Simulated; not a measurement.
# K2Pd2Na2H6, PBE: a self-consistent calculation at fixed positions

Program: an electronic-structure code (development build), plane waves with its own PAW datasets. The cell is a known structure type with other elements put in, then strained and with its atoms displaced. It was generated, and needn't be a real material.

## Input

Lengths are in Å, energies in eV and positions fractional. Keys for the starting density, mixing and convergence are left out.

```yaml
crystal:
  lattice:
    - [3.058703, 5.297591, 0.024774]
    - [-3.004262, 5.266159, 0.050593]
    - [-0.025875, 0.043607, 6.246829]
  atoms:
    - { symbol: K, position: [0.642651, 0.677631, 0.241415] }
    - { symbol: K, position: [0.324292, 0.381892, 0.765462] }
    - { symbol: Pd, position: [0.3505, 0.310299, 0.24195] }
    - { symbol: Pd, position: [0.674279, 0.655908, 0.717775] }
    - { symbol: Na, position: [0.96251, 0.999139, 0.985093] }
    - { symbol: Na, position: [0.972186, 0.020723, 0.447507] }
    - { symbol: H, position: [0.176587, 0.141119, 0.25367] }
    - { symbol: H, position: [0.832009, 0.294136, 0.766426] }
    - { symbol: H, position: [0.723972, 0.091302, 0.250335] }
    - { symbol: H, position: [0.799054, 0.874194, 0.722447] }
    - { symbol: H, position: [0.125274, 0.688015, 0.219695] }
    - { symbol: H, position: [0.278739, 0.866589, 0.767275] }
kpoints:
  mp_grid: { grid: [4, 4, 3], shift: [0.5, 0.0, 0.5] }
magnetization:
  spin_polarized: false
scf:
  occupations: { method: fermi_dirac }
  lower_state_search: "off"
hamiltonian:
  pseudopotentials: { kind: paw }
  xc: pbe
basis:
  ecutwfc: 420
```

## Result

- Free energy: -20088.3416 eV per cell, -1674.0285 eV per atom (its zero depends on the PAW datasets)
- Energy extrapolated to zero smearing: -20088.2378 eV per cell
- Valence electrons: 78
- k-points at the start of the run: 24
- Spin: not polarised

Electrons near each atom are the smooth valence density's integral over a sphere (radii in Å: K 1.40, Pd 1.40, Na 1.40, H 0.66). The spheres may overlap, only waves up to 11 Å⁻¹ are summed, and the values aren't ionic charges.

| Atom | Electrons |
|---|---|
| K 1 | 7.86 |
| K 2 | 7.85 |
| Pd 3 | 17.12 |
| Pd 4 | 17.11 |
| Na 5 | 8.38 |
| Na 6 | 8.38 |
| H 7 | 0.62 |
| H 8 | 0.61 |
| H 9 | 0.64 |
| H 10 | 0.62 |
| H 11 | 0.60 |
| H 12 | 0.57 |

Long-wave Fourier components of the smooth valence density, as its integral over the cell times exp(-iG·r), in electrons:

| h k l | d, Å | Re | Im |
|---|---|---|---|
| 0 0 1 | 6.246 | -0.68 | -2.21 |
| 1 0 0 | 5.282 | -7.00 | 3.91 |
| 1 1 0 | 5.281 | -4.09 | 2.53 |
| 0 1 0 | 5.234 | -4.95 | -0.84 |
| 1 1 1 | 4.061 | 14.7 | 5.22 |
| 0 1 1 | 4.041 | -14.7 | -8.14 |
| 1 0 -1 | 4.034 | 14.8 | -4.17 |
| 1 0 1 | 4.032 | -13.3 | -2.07 |
| 1 1 -1 | 4.005 | -12.4 | 4.14 |
| 0 1 -1 | 3.984 | 16.5 | 3.91 |
| 0 0 2 | 3.123 | -25.6 | -0.26 |
| 2 1 0 | 3.058 | 44.7 | 3.78 |
| 1 -1 0 | 3.031 | 44.4 | 2.41 |
| 1 2 0 | 3.031 | 44.4 | 1.67 |

This state isn't known to be the ground state.
